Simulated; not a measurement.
# Ga7O5, a composed functional: a self-consistent calculation at fixed positions

Program: an electronic-structure code (development build), plane waves with its own PAW datasets. The system is an isolated atom, molecule or cluster in a periodic box.

## Input

Lengths are in Å, energies in eV and positions fractional. Keys for the starting density, mixing and convergence are left out.

```yaml
crystal:
  lattice:
    - [17.130627, 0.0, 0.0]
    - [0.0, 17.130627, 0.0]
    - [0.0, 0.0, 17.130627]
  atoms:
    - { symbol: Ga, position: [0.406587314, 0.338204712, 0.5] }
    - { symbol: Ga, position: [0.313174627, 0.5, 0.5] }
    - { symbol: Ga, position: [0.593412686, 0.338204712, 0.5] }
    - { symbol: O, position: [0.5, 0.5, 0.388627689] }
    - { symbol: O, position: [0.500009341, 0.50001618, 0.611372311] }
    - { symbol: Ga, position: [0.5, 0.5, 0.5] }
    - { symbol: O, position: [0.406596655, 0.44607363, 0.5] }
    - { symbol: Ga, position: [0.406587314, 0.661795288, 0.5] }
    - { symbol: Ga, position: [0.686825373, 0.5, 0.5] }
    - { symbol: O, position: [0.593422028, 0.44607363, 0.5] }
    - { symbol: Ga, position: [0.593412686, 0.661795288, 0.5] }
    - { symbol: O, position: [0.500009341, 0.607868919, 0.5] }
kpoints:
  mp_grid: { grid: [1, 1, 1], shift: [0.0, 0.0, 0.0] }
magnetization:
  spin_polarized: true
scf:
  occupations: { method: fermi_dirac }
hamiltonian:
  pseudopotentials: { kind: paw }
  xc:
    exchange: { pbe: { weight: 1.0, kappa: 1.273, mu: 0.2699 } }
    correlation: pbesol
basis:
  ecutwfc: 420
```

## Result

- Free energy: -29584.5378 eV per cell, -2465.3781 eV per atom (its zero depends on the PAW datasets)
- Energy extrapolated to zero smearing: -29584.4184 eV per cell
- Valence electrons: 121
- k-points at the start of the run: 1
- Spin: collinear
- Total spin moment of the cell: about 1.2 μB

Electrons near each atom are the smooth valence density's integral over a sphere (radii in Å: Ga 1.40, O 0.95). The spheres may overlap, only waves up to 11 Å⁻¹ are summed, and the values aren't ionic charges. The spin moments are the program's own, from other spheres that don't overlap.

| Atom | Electrons | Spin moment, μB |
|---|---|---|
| Ga 1 | 11.99 | 0.00 |
| Ga 2 | 11.99 | 0.00 |
| Ga 3 | 11.99 | 0.00 |
| O 4 | 5.45 | 0.51 |
| O 5 | 5.45 | 0.51 |
| Ga 6 | 13.59 | 0.00 |
| O 7 | 5.81 | 0.02 |
| Ga 8 | 11.99 | 0.00 |
| Ga 9 | 11.99 | 0.00 |
| O 10 | 5.81 | 0.02 |
| Ga 11 | 11.99 | 0.00 |
| O 12 | 5.81 | 0.02 |

Long-wave Fourier components of the smooth valence density, as its integral over the cell times exp(-iG·r), in electrons:

| h k l | d, Å | Re | Im |
|---|---|---|---|
| 0 0 1 | 17.131 | -116 | 0.00 |
| 0 1 0 | 17.131 | -93.3 | -0.19 |
| 1 0 0 | 17.131 | -93.3 | 0.00 |
| 0 1 1 | 12.113 | 89.0 | 0.18 |
| 0 1 -1 | 12.113 | 89.0 | 0.19 |
| 1 0 1 | 12.113 | 89.0 | 0.00 |
| 1 0 -1 | 12.113 | 89.0 | 0.00 |
| 1 1 0 | 12.113 | 70.5 | -0.37 |
| 1 -1 0 | 12.113 | 70.5 | 0.37 |
| 1 1 1 | 9.890 | -66.5 | 0.36 |
| 1 1 -1 | 9.890 | -66.6 | 0.37 |
| 1 -1 1 | 9.890 | -66.5 | -0.36 |
| 1 -1 -1 | 9.890 | -66.5 | -0.37 |
| 0 0 2 | 8.565 | 105 | 0.00 |

This state isn't known to be the ground state.
